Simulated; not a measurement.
# VB2, PBE: a self-consistent calculation at fixed positions

Program: an electronic-structure code (development build), plane waves with its own PAW datasets. The cell is a known structure type with other elements put in, at an estimated volume. It was generated, and needn't be a real material.

## Input

Lengths are in Å, energies in eV and positions fractional. Keys for the starting density, mixing and convergence are left out.

```yaml
crystal:
  lattice:
    - [1.486728, 2.575087, 0.0]
    - [-1.486728, 2.575087, 0.0]
    - [0.0, 0.0, 3.182759]
  atoms:
    - { symbol: V, position: [0.0, 0.0, 0.0] }
    - { symbol: B, position: [0.3333, 0.3334, 0.5] }
    - { symbol: B, position: [0.6666, 0.6667, 0.5] }
kpoints:
  mp_grid: { grid: [7, 7, 6], shift: [0.0, 0.0, 0.5] }
magnetization:
  spin_polarized: false
scf:
  occupations: { method: fermi_dirac }
  lower_state_search: "off"
hamiltonian:
  pseudopotentials: { kind: paw }
  xc: pbe
basis:
  ecutwfc: 420
```

## Result

- Free energy: -3226.4132 eV per cell, -1075.4711 eV per atom (its zero depends on the PAW datasets)
- Energy extrapolated to zero smearing: -3226.3832 eV per cell
- Valence electrons: 19
- k-points at the start of the run: 48
- Spin: not polarised

Electrons near each atom are the smooth valence density's integral over a sphere (radii in Å: V 1.40, B 1.15). The spheres may overlap, only waves up to 11 Å⁻¹ are summed, and the values aren't ionic charges.

| Atom | Electrons |
|---|---|
| V 1 | 12.70 |
| B 2 | 3.52 |
| B 3 | 3.52 |

Long-wave Fourier components of the smooth valence density, as its integral over the cell times exp(-iG·r), in electrons:

| h k l | d, Å | Re | Im |
|---|---|---|---|
| 0 0 1 | 3.183 | 5.64 | 0.00 |
| 1 0 0 | 2.575 | 6.25 | 0.00 |
| 0 1 0 | 2.575 | 6.25 | 0.00 |
| 1 1 0 | 2.575 | 6.25 | 0.00 |
| 0 1 1 | 2.002 | 6.23 | 0.00 |
| 0 1 -1 | 2.002 | 6.23 | 0.00 |
| 1 0 1 | 2.002 | 6.23 | 0.00 |
| 1 0 -1 | 2.002 | 6.23 | 0.00 |
| 1 1 1 | 2.002 | 6.23 | 0.00 |
| 1 1 -1 | 2.002 | 6.23 | 0.00 |
| 0 0 2 | 1.591 | 4.46 | 0.00 |
| 1 -1 0 | 1.487 | 3.70 | 0.00 |
| 1 2 0 | 1.487 | 3.70 | 0.00 |
| 2 1 0 | 1.487 | 3.70 | 0.00 |

This state isn't known to be the ground state.
